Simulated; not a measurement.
# V2O2Cl2, PBE +U: a self-consistent calculation at fixed positions

Program: an electronic-structure code (development build), plane waves with its own PAW datasets. The cell is a known structure type with other elements put in, then strained and with its atoms displaced. It was generated, and needn't be a real material.

## Input

Lengths are in Å, energies in eV and positions fractional. Keys for the starting density, mixing and convergence are left out.

```yaml
crystal:
  lattice:
    - [3.676308, -0.068809, -7.7e-05]
    - [-0.061609, 3.342419, 0.108356]
    - [-0.000171, 0.270089, 8.298885]
  atoms:
    - { symbol: V, position: [0.264574, 0.261186, 0.124185] }
    - { symbol: V, position: [0.784242, 0.718221, 0.886488] }
    - { symbol: O, position: [0.250267, 0.778989, 0.961204] }
    - { symbol: O, position: [0.768818, 0.28377, 0.031121] }
    - { symbol: Cl, position: [0.198803, 0.738339, 0.335869] }
    - { symbol: Cl, position: [0.751915, 0.251219, 0.690269] }
kpoints:
  mp_grid: { grid: [5, 5, 2], shift: [0.0, 0.5, 0.5] }
magnetization:
  spin_polarized: true
scf:
  occupations: { method: fermi_dirac }
hamiltonian:
  pseudopotentials: { kind: paw }
  xc: pbe
  hubbard:
    projectors: all-electron-ortho-atomic
    sites: [{ species: V, l: d, u_eff: 5.16 }]
basis:
  ecutwfc: 420
```

## Result

- Free energy: -9117.8608 eV per cell, -1519.6435 eV per atom (its zero depends on the PAW datasets)
- Energy extrapolated to zero smearing: -9117.8608 eV per cell
- Valence electrons: 52
- k-points at the start of the run: 25
- Spin: collinear
- Total spin moment of the cell: about 4.0 μB

Electrons near each atom are the smooth valence density's integral over a sphere (radii in Å: V 1.40, O 0.95, Cl 1.28). The spheres may overlap, only waves up to 11 Å⁻¹ are summed, and the values aren't ionic charges. The spin moments are the program's own, from other spheres that don't overlap.

| Atom | Electrons | Spin moment, μB |
|---|---|---|
| V 1 | 12.25 | 1.59 |
| V 2 | 12.96 | 1.43 |
| O 3 | 5.81 | -0.04 |
| O 4 | 5.86 | -0.02 |
| Cl 5 | 6.26 | -0.02 |
| Cl 6 | 6.33 | -0.01 |

Long-wave Fourier components of the smooth valence density, as its integral over the cell times exp(-iG·r), in electrons:

| h k l | d, Å | Re | Im |
|---|---|---|---|
| 0 0 1 | 8.286 | 23.2 | 0.19 |
| 0 0 2 | 4.143 | 5.11 | 1.36 |
| 1 0 0 | 3.674 | 3.19 | 0.05 |
| 1 0 1 | 3.361 | -16.1 | 1.42 |
| 1 0 -1 | 3.357 | 17.6 | 0.17 |
| 0 1 0 | 3.335 | -2.82 | -0.12 |
| 0 1 1 | 3.166 | -8.18 | -0.34 |
| 0 1 -1 | 3.027 | 4.82 | -0.18 |
| 0 0 3 | 2.762 | 3.07 | -0.03 |
| 1 0 2 | 2.751 | -6.86 | 3.25 |
| 1 0 -2 | 2.747 | 7.19 | -2.63 |
| 0 1 2 | 2.684 | -23.2 | 1.17 |
| 0 1 -2 | 2.519 | 21.1 | 1.83 |
| 1 -1 0 | 2.517 | 0.77 | -4.79 |

This state isn't known to be the ground state.
